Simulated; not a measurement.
# KBr, PBE: a self-consistent calculation at fixed positions

Program: an electronic-structure code (development build), plane waves with its own PAW datasets. The cell is a known structure type with other elements put in, then strained and with its atoms displaced. It was generated, and needn't be a real material.

## Input

Lengths are in Å, energies in eV and positions fractional. Keys for the starting density, mixing and convergence are left out.

```yaml
crystal:
  lattice:
    - [4.178444, -0.056402, -0.03658]
    - [-0.056402, 4.183581, 0.04047]
    - [-0.03658, 0.04047, 4.165609]
  atoms:
    - { symbol: K, position: [0.958494, 0.048828, 0.162008] }
    - { symbol: Br, position: [0.471247, 0.682413, 0.541298] }
kpoints:
  mp_grid: { grid: [4, 4, 4], shift: [0.0, 0.0, 0.0] }
magnetization:
  spin_polarized: false
scf:
  occupations: { method: fermi_dirac }
  lower_state_search: "off"
hamiltonian:
  pseudopotentials: { kind: paw }
  xc: pbe
basis:
  ecutwfc: 420
```

## Result

- Free energy: -4324.1724 eV per cell, -2162.0862 eV per atom (its zero depends on the PAW datasets)
- Energy extrapolated to zero smearing: -4324.1724 eV per cell
- Valence electrons: 16
- k-points at the start of the run: 36
- Spin: not polarised

Electrons near each atom are the smooth valence density's integral over a sphere (radii in Å: K 1.40, Br 1.40). The spheres may overlap, only waves up to 11 Å⁻¹ are summed, and the values aren't ionic charges.

| Atom | Electrons |
|---|---|
| K 1 | 7.83 |
| Br 2 | 6.10 |

Long-wave Fourier components of the smooth valence density, as its integral over the cell times exp(-iG·r), in electrons:

| h k l | d, Å | Re | Im |
|---|---|---|---|
| 0 1 0 | 4.182 | 4.19 | 2.30 |
| 1 0 0 | 4.177 | 1.60 | 0.81 |
| 0 0 1 | 4.165 | -1.12 | -4.25 |
| 1 -1 0 | 2.995 | 4.94 | 5.51 |
| 0 1 1 | 2.979 | 1.69 | -7.69 |
| 1 0 -1 | 2.975 | 4.02 | 6.00 |
| 1 0 1 | 2.924 | 6.32 | -3.60 |
| 0 1 -1 | 2.923 | 5.46 | 1.10 |
| 1 1 0 | 2.917 | 6.46 | -2.47 |
| 1 -1 -1 | 2.462 | -0.03 | 2.37 |
| 1 -1 1 | 2.402 | 2.85 | -3.13 |
| 1 1 1 | 2.390 | 1.38 | -1.97 |
| 1 1 -1 | 2.388 | 1.08 | 4.29 |
| 0 2 0 | 2.091 | 1.98 | -2.53 |

This state isn't known to be the ground state.
